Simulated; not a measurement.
# LiCr2O6Cl, r2SCAN: a self-consistent calculation at fixed positions

Program: an electronic-structure code (development build), plane waves with its own PAW datasets. The cell is a known structure type with other elements put in, at an estimated volume. It was generated, and needn't be a real material.

## Input

Lengths are in Å, energies in eV and positions fractional. Keys for the starting density, mixing and convergence are left out.

```yaml
crystal:
  lattice:
    - [5.11955549, 0.0, 0.0]
    - [-2.55977825, 4.43366901, 0.0]
    - [0.0, 0.0, 7.18409022]
  atoms:
    - { symbol: Li, position: [0.0, 0.0, 0.0] }
    - { symbol: Cr, position: [0.3333, 0.6667, 0.0] }
    - { symbol: Cr, position: [0.6667, 0.3333, 0.0] }
    - { symbol: O, position: [0.0, 0.63615, 0.1334] }
    - { symbol: O, position: [0.36385, 0.36385, 0.1334] }
    - { symbol: O, position: [0.63615, 0.0, 0.1334] }
    - { symbol: O, position: [0.36385, 0.0, 0.8666] }
    - { symbol: O, position: [0.63615, 0.63615, 0.8666] }
    - { symbol: O, position: [0.0, 0.36385, 0.8666] }
    - { symbol: Cl, position: [0.0, 0.0, 0.5] }
kpoints:
  mp_grid: { grid: [4, 4, 3], shift: [0.0, 0.0, 0.5] }
magnetization:
  spin_polarized: false
scf:
  occupations: { method: fermi_dirac, width: 0.0141 }
  lower_state_search: "off"
hamiltonian:
  pseudopotentials: { kind: paw }
  xc: r2scan
basis:
  ecutwfc: 500
```

## Result

- Free energy: -11461.5812 eV per cell, -1146.1581 eV per atom (its zero depends on the PAW datasets)
- Energy extrapolated to zero smearing: -11461.5756 eV per cell
- Valence electrons: 74
- k-points at the start of the run: 17
- Spin: not polarised

Electrons near each atom are the smooth valence density's integral over a sphere (radii in Å: Li 1.40, Cr 1.40, O 0.95, Cl 1.28). The spheres may overlap, only waves up to 11 Å⁻¹ are summed, and the values aren't ionic charges.

| Atom | Electrons |
|---|---|
| Li 1 | 3.32 |
| Cr 2 | 14.74 |
| Cr 3 | 14.74 |
| O 4 | 5.60 |
| O 5 | 5.60 |
| O 6 | 5.60 |
| O 7 | 5.60 |
| O 8 | 5.60 |
| O 9 | 5.60 |
| Cl 10 | 5.86 |

Long-wave Fourier components of the smooth valence density, as its integral over the cell times exp(-iG·r), in electrons:

| h k l | d, Å | Re | Im |
|---|---|---|---|
| 0 0 1 | 7.184 | 44.4 | 0.00 |
| 0 1 0 | 4.434 | -7.08 | 0.00 |
| 1 0 0 | 4.434 | -7.08 | 0.00 |
| 1 -1 0 | 4.434 | -7.10 | 0.00 |
| 0 1 1 | 3.773 | -14.8 | 0.00 |
| 0 1 -1 | 3.773 | -14.8 | 0.00 |
| 1 0 1 | 3.773 | -14.8 | 0.00 |
| 1 0 -1 | 3.773 | -14.8 | 0.00 |
| 1 -1 1 | 3.773 | -14.8 | 0.00 |
| 1 -1 -1 | 3.773 | -14.8 | 0.00 |
| 0 0 2 | 3.592 | 23.5 | 0.00 |
| 0 1 2 | 2.791 | -3.61 | 0.00 |
| 0 1 -2 | 2.791 | -3.61 | 0.00 |
| 1 0 2 | 2.791 | -3.61 | 0.00 |

This state isn't known to be the ground state.
